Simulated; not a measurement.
# Yb2N4H8, r2SCAN: a self-consistent calculation at fixed positions

Program: an electronic-structure code (development build), plane waves with its own PAW datasets. The cell is a slab in vacuum. It was generated, and needn't be a real material.

## Input

Lengths are in Å, energies in eV and positions fractional. Keys for the starting density, mixing and convergence are left out.

```yaml
crystal:
  lattice:
    - [5.110339, 0.0, 0.0]
    - [2.476367, -5.793421, 0.0]
    - [0.0, 0.0, 13.37202]
  atoms:
    - { symbol: Yb, position: [0.905908, 0.180064, 0.164177] }
    - { symbol: Yb, position: [0.609745, 0.773288, 0.251058] }
    - { symbol: "N", position: [0.104726, 0.775794, 0.250143] }
    - { symbol: "N", position: [0.803731, 0.368449, 0.3364] }
    - { symbol: "N", position: [0.408718, 0.172479, 0.163798] }
    - { symbol: "N", position: [0.710426, 0.579602, 0.076706] }
    - { symbol: H, position: [0.12014, 0.741253, 0.324914] }
    - { symbol: H, position: [0.204748, 0.896332, 0.011991] }
    - { symbol: H, position: [0.182331, 0.620825, 0.216388] }
    - { symbol: H, position: [0.894991, 0.898036, 0.010137] }
    - { symbol: H, position: [0.331283, 0.329622, 0.197997] }
    - { symbol: H, position: [0.495873, 0.680859, 0.056084] }
    - { symbol: H, position: [0.388731, 0.215206, 0.087817] }
    - { symbol: H, position: [0.814501, 0.676158, 0.057488] }
kpoints:
  mp_grid: { grid: [4, 3, 1], shift: [0.0, 0.5, 0.0] }
magnetization:
  spin_polarized: false
scf:
  occupations: { method: fermi_dirac, width: 0.0194 }
  lower_state_search: standard
hamiltonian:
  pseudopotentials: { kind: paw }
  xc: r2scan
basis:
  ecutwfc: 500
```

## Result

- Free energy: -29277.9027 eV per cell, -2091.2788 eV per atom (its zero depends on the PAW datasets)
- Energy extrapolated to zero smearing: -29277.8858 eV per cell
- Valence electrons: 76
- k-points at the start of the run: 7
- Spin: not polarised

Electrons near each atom are the smooth valence density's integral over a sphere (radii in Å: Yb 1.40, N 1.02, H 0.66). The spheres may overlap, only waves up to 11 Å⁻¹ are summed, and the values aren't ionic charges.

| Atom | Electrons |
|---|---|
| Yb 1 | 21.89 |
| Yb 2 | 21.89 |
| N 3 | 5.29 |
| N 4 | 4.35 |
| N 5 | 5.25 |
| N 6 | 5.20 |
| H 7 | 0.96 |
| H 8 | 0.47 |
| H 9 | 1.00 |
| H 10 | 0.47 |
| H 11 | 0.97 |
| H 12 | 0.88 |
| H 13 | 0.91 |
| H 14 | 1.03 |

Long-wave Fourier components of the smooth valence density, as its integral over the cell times exp(-iG·r), in electrons:

| h k l | d, Å | Re | Im |
|---|---|---|---|
| 0 0 1 | 13.372 | 20.8 | -63.0 |
| 0 0 2 | 6.686 | -36.9 | -25.0 |
| 0 1 0 | 5.793 | 7.35 | 3.33 |
| 0 1 1 | 5.316 | 8.57 | -14.3 |
| 0 1 -1 | 5.316 | 0.05 | 0.84 |
| 1 0 0 | 4.699 | 1.82 | 25.5 |
| 1 1 0 | 4.652 | 3.03 | -24.8 |
| 0 0 3 | 4.457 | -17.0 | 17.1 |
| 1 0 1 | 4.433 | 25.5 | 5.80 |
| 1 0 -1 | 4.433 | -16.4 | 5.81 |
| 1 1 1 | 4.394 | -16.1 | -6.72 |
| 1 1 -1 | 4.394 | 24.9 | -4.65 |
| 0 1 2 | 4.378 | -22.7 | -17.7 |
| 0 1 -2 | 4.378 | 7.19 | -1.41 |

This state isn't known to be the ground state.
